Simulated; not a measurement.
# TmTe, PBE: a self-consistent calculation at fixed positions

Program: an electronic-structure code (development build), plane waves with its own PAW datasets. The cell is a known structure type with other elements put in, then strained and with its atoms displaced. It was generated, and needn't be a real material.

## Input

Lengths are in Å, energies in eV and positions fractional. Keys for the starting density, mixing and convergence are left out.

```yaml
crystal:
  lattice:
    - [0.210383, 3.114584, 3.090911]
    - [3.140143, 0.090788, 3.210506]
    - [3.09858, 3.192615, 0.132352]
  atoms:
    - { symbol: Tm, position: [0.008431, 0.999193, 0.002191] }
    - { symbol: Te, position: [0.496685, 0.501263, 0.495147] }
kpoints:
  mp_grid: { grid: [5, 5, 5], shift: [0.0, 0.5, 0.5] }
magnetization:
  spin_polarized: false
scf:
  occupations: { method: fermi_dirac }
  lower_state_search: "off"
hamiltonian:
  pseudopotentials: { kind: paw }
  xc: pbe
basis:
  ecutwfc: 420
```

## Result

- Free energy: -19894.4156 eV per cell, -9947.2078 eV per atom (its zero depends on the PAW datasets)
- Energy extrapolated to zero smearing: -19894.2379 eV per cell
- Valence electrons: 39
- k-points at the start of the run: 63
- Spin: not polarised

Electrons near each atom are the smooth valence density's integral over a sphere (radii in Å: Tm 1.40, Te 1.40). The spheres may overlap, only waves up to 11 Å⁻¹ are summed, and the values aren't ionic charges.

| Atom | Electrons |
|---|---|
| Tm 1 | 20.92 |
| Te 2 | 14.33 |

Long-wave Fourier components of the smooth valence density, as the integral over the cell of the density times exp(-iG·r), in electrons:

| h k l | d, Å | Re | Im |
|---|---|---|---|
| 1 1 1 | 3.711 | 6.40 | -1.57 |
| 0 1 0 | 3.567 | 6.44 | 0.17 |
| 0 0 1 | 3.500 | 6.45 | -0.57 |
| 1 0 0 | 3.382 | 6.42 | -1.11 |
| 1 0 1 | 3.105 | 25.8 | -0.58 |
| 1 1 0 | 3.077 | 25.7 | -0.64 |
| 0 1 1 | 3.003 | 25.2 | 0.08 |
| 1 2 1 | 2.243 | 19.8 | -0.49 |
| 1 1 2 | 2.220 | 19.6 | -0.47 |
| 2 1 1 | 2.186 | 19.3 | -1.02 |
| 0 1 -1 | 2.185 | 19.4 | -0.02 |
| 1 -1 0 | 2.102 | 18.6 | -0.53 |
| 1 0 -1 | 2.066 | 18.3 | -0.53 |
| 2 1 2 | 1.910 | 5.58 | -1.96 |

This state isn't known to be the ground state. Spin polarisation was switched off, and a magnetic state may lie much lower.
